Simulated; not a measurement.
# S2O8Br2, PBE: a self-consistent calculation at fixed positions

Program: an electronic-structure code (development build), plane waves with its own PAW datasets. The cell is a known structure type with other elements put in, at an estimated volume. It was generated, and needn't be a real material.

## Input

Lengths are in Å, energies in eV and positions fractional. Keys for the starting density, mixing and convergence are left out.

```yaml
crystal:
  lattice:
    - [2.839571, 4.337799, 0.0]
    - [2.839571, -4.337799, 0.0]
    - [0.0, 0.0, -7.383855]
  atoms:
    - { symbol: S, position: [0.35, 0.65, 0.75] }
    - { symbol: S, position: [0.65, 0.35, 0.25] }
    - { symbol: O, position: [0.25, 0.75, 0.942] }
    - { symbol: O, position: [0.75, 0.25, 0.442] }
    - { symbol: O, position: [0.75, 0.25, 0.058] }
    - { symbol: O, position: [0.25, 0.75, 0.558] }
    - { symbol: Br, position: [0.0, 0.0, 0.0] }
    - { symbol: Br, position: [0.0, 0.0, 0.5] }
    - { symbol: O, position: [0.719, 0.781, 0.75] }
    - { symbol: O, position: [0.281, 0.219, 0.25] }
    - { symbol: O, position: [0.781, 0.719, 0.25] }
    - { symbol: O, position: [0.219, 0.281, 0.75] }
kpoints:
  mp_grid: { grid: [4, 4, 3], shift: [0.0, 0.0, 0.5] }
magnetization:
  spin_polarized: false
scf:
  occupations: { method: fermi_dirac }
  lower_state_search: "off"
hamiltonian:
  pseudopotentials: { kind: paw }
  xc: pbe
basis:
  ecutwfc: 420
```

## Result

- Free energy: -11889.4550 eV per cell, -990.7879 eV per atom (its zero depends on the PAW datasets)
- Energy extrapolated to zero smearing: -11889.3570 eV per cell
- Valence electrons: 74
- k-points at the start of the run: 14
- Spin: not polarised

Electrons near each atom are the smooth valence density's integral over a sphere (radii in Å: S 1.32, O 0.95, Br 1.40). The spheres may overlap, only waves up to 11 Å⁻¹ are summed, and the values aren't ionic charges.

| Atom | Electrons |
|---|---|
| S 1 | 6.73 |
| S 2 | 6.73 |
| O 3 | 5.59 |
| O 4 | 5.59 |
| O 5 | 5.59 |
| O 6 | 5.59 |
| Br 7 | 5.81 |
| Br 8 | 5.81 |
| O 9 | 5.51 |
| O 10 | 5.51 |
| O 11 | 5.51 |
| O 12 | 5.51 |

Long-wave Fourier components of the smooth valence density, as its integral over the cell times exp(-iG·r), in electrons:

| h k l | d, Å | Re | Im |
|---|---|---|---|
| 0 1 0 | 4.752 | 4.58 | 0.00 |
| 1 0 0 | 4.752 | 4.58 | 0.00 |
| 1 -1 0 | 4.338 | 4.72 | 0.00 |
| 0 1 1 | 3.996 | -12.5 | 0.00 |
| 0 1 -1 | 3.996 | 12.5 | 0.00 |
| 1 0 1 | 3.996 | 12.5 | 0.00 |
| 1 0 -1 | 3.996 | -12.5 | 0.00 |
| 1 -1 1 | 3.740 | -13.3 | 0.00 |
| 1 -1 -1 | 3.740 | 13.3 | 0.00 |
| 0 0 2 | 3.692 | -3.65 | 0.00 |
| 0 1 2 | 2.915 | 7.62 | 0.00 |
| 0 1 -2 | 2.915 | 7.62 | 0.00 |
| 1 0 2 | 2.915 | 7.62 | 0.00 |
| 1 0 -2 | 2.915 | 7.62 | 0.00 |

This state isn't known to be the ground state.
